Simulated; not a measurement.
# GaMo2, a composed functional +U: a self-consistent calculation at fixed positions

Program: an electronic-structure code (development build), plane waves with its own PAW datasets. The cell is a crystal's, with a point defect. It was generated, and needn't be a real material.

## Input

Lengths are in Å, energies in eV and positions fractional. Keys for the starting density, mixing and convergence are left out.

```yaml
crystal:
  lattice:
    - [-0.107346, 3.020079, 3.14879]
    - [2.955894, -0.096956, 3.1384]
    - [2.893949, 2.947744, -0.035011]
  atoms:
    - { symbol: Ga, position: [0.006169, 0.018098, 0.020406] }
    - { symbol: Mo, position: [0.231395, 0.295795, 0.208551] }
    - { symbol: Mo, position: [0.767787, 0.742697, 0.733909] }
kpoints:
  mp_grid: { grid: [5, 5, 5], shift: [0.0, 0.0, 0.5] }
magnetization:
  spin_polarized: false
scf:
  occupations: { method: fermi_dirac }
  lower_state_search: "off"
hamiltonian:
  pseudopotentials: { kind: paw }
  xc: { exchange: { slater: 0.32, b88: 0.68 }, correlation: pbe }
  hubbard:
    projectors: all-electron-ortho-atomic
    sites: [{ species: Mo, l: d, u_eff: 2.72 }]
basis:
  ecutwfc: 420
```

## Result

- Free energy: -13575.7024 eV per cell, -4525.2341 eV per atom (its zero depends on the PAW datasets)
- Energy extrapolated to zero smearing: -13575.6558 eV per cell
- Valence electrons: 41
- k-points at the start of the run: 63
- Spin: not polarised

Electrons near each atom are the smooth valence density's integral over a sphere (radii in Å: Ga 1.40, Mo 1.40). The spheres may overlap, only waves up to 11 Å⁻¹ are summed, and the values aren't ionic charges.

| Atom | Electrons |
|---|---|
| Ga 1 | 12.70 |
| Mo 2 | 12.48 |
| Mo 3 | 12.45 |

Eigenvalues of the Hubbard occupation matrices (for one spin):

- Mo 2 4d: 0.36 0.40 0.51 0.67 0.68
- Mo 3 4d: 0.35 0.40 0.49 0.67 0.69

Long-wave Fourier components of the smooth valence density, as its integral over the cell times exp(-iG·r), in electrons:

| h k l | d, Å | Re | Im |
|---|---|---|---|
| 1 0 0 | 3.603 | 12.1 | -0.39 |
| 0 1 0 | 3.586 | 6.82 | -0.76 |
| 0 0 1 | 3.484 | 11.1 | -1.03 |
| 1 1 1 | 3.432 | 8.84 | -2.76 |
| 1 1 0 | 3.161 | -6.70 | 0.47 |
| 1 0 1 | 3.029 | -5.86 | -4.32 |
| 0 1 1 | 2.975 | -6.25 | -3.11 |
| 0 1 -1 | 2.196 | 16.8 | -2.83 |
| 1 -1 0 | 2.185 | 17.0 | 1.75 |
| 1 0 -1 | 2.183 | 17.3 | -1.12 |
| 2 1 1 | 2.178 | 16.9 | -1.69 |
| 1 2 1 | 2.150 | 16.4 | -3.36 |
| 1 1 2 | 2.065 | 15.3 | -0.65 |
| 2 1 0 | 1.902 | 5.88 | -1.19 |

This state isn't known to be the ground state.
